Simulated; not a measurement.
# AlNi2Mn, PBE: a self-consistent calculation at fixed positions

Program: an electronic-structure code (development build), plane waves with its own PAW datasets. The cell is a known structure type with other elements put in, at an estimated volume. It was generated, and needn't be a real material.

## Input

Lengths are in Å, energies in eV and positions fractional. Keys for the starting density, mixing and convergence are left out.

```yaml
crystal:
  lattice:
    - [0.0, 2.91493, 2.91493]
    - [2.91493, 0.0, 2.91493]
    - [2.91493, 2.91493, 0.0]
  atoms:
    - { symbol: Al, position: [0.0, 0.0, 0.0] }
    - { symbol: Ni, position: [0.25, 0.25, 0.25] }
    - { symbol: Ni, position: [0.75, 0.75, 0.75] }
    - { symbol: Mn, position: [0.5, 0.5, 0.5] }
kpoints:
  mp_grid: { grid: [5, 5, 5], shift: [0.0, 0.0, 0.0] }
magnetization:
  spin_polarized: false
scf:
  occupations: { method: fermi_dirac }
  lower_state_search: "off"
hamiltonian:
  pseudopotentials: { kind: paw }
  xc: pbe
basis:
  ecutwfc: 420
```

## Result

- Free energy: -16116.2401 eV per cell, -4029.0600 eV per atom (its zero depends on the PAW datasets)
- Energy extrapolated to zero smearing: -16116.0902 eV per cell
- Valence electrons: 54
- k-points at the start of the run: 10
- Spin: not polarised

Electrons near each atom are the smooth valence density's integral over a sphere (radii in Å: Al 1.40, Ni 1.38, Mn 1.40). The spheres may overlap, only waves up to 11 Å⁻¹ are summed, and the values aren't ionic charges.

| Atom | Electrons |
|---|---|
| Al 1 | 2.55 |
| Ni 2 | 17.91 |
| Ni 3 | 17.91 |
| Mn 4 | 14.76 |

Long-wave Fourier components of the smooth valence density, as its integral over the cell times exp(-iG·r), in electrons:

| h k l | d, Å | Re | Im |
|---|---|---|---|
| 0 1 0 | 3.366 | -10.3 | 0.00 |
| 1 0 0 | 3.366 | -10.3 | 0.00 |
| 0 0 1 | 3.366 | -10.3 | 0.00 |
| 1 1 1 | 3.366 | -10.3 | 0.00 |
| 0 1 1 | 2.915 | -16.2 | 0.00 |
| 1 0 1 | 2.915 | -16.2 | 0.00 |
| 1 1 0 | 2.915 | -16.2 | 0.00 |
| 1 -1 0 | 2.061 | 29.0 | 0.00 |
| 0 1 -1 | 2.061 | 29.0 | 0.00 |
| 1 0 -1 | 2.061 | 29.0 | 0.00 |
| 1 2 1 | 2.061 | 29.0 | 0.00 |
| 2 1 1 | 2.061 | 29.0 | 0.00 |
| 1 1 2 | 2.061 | 29.0 | 0.00 |
| 1 -1 1 | 1.758 | -6.61 | 0.00 |

This state isn't known to be the ground state.
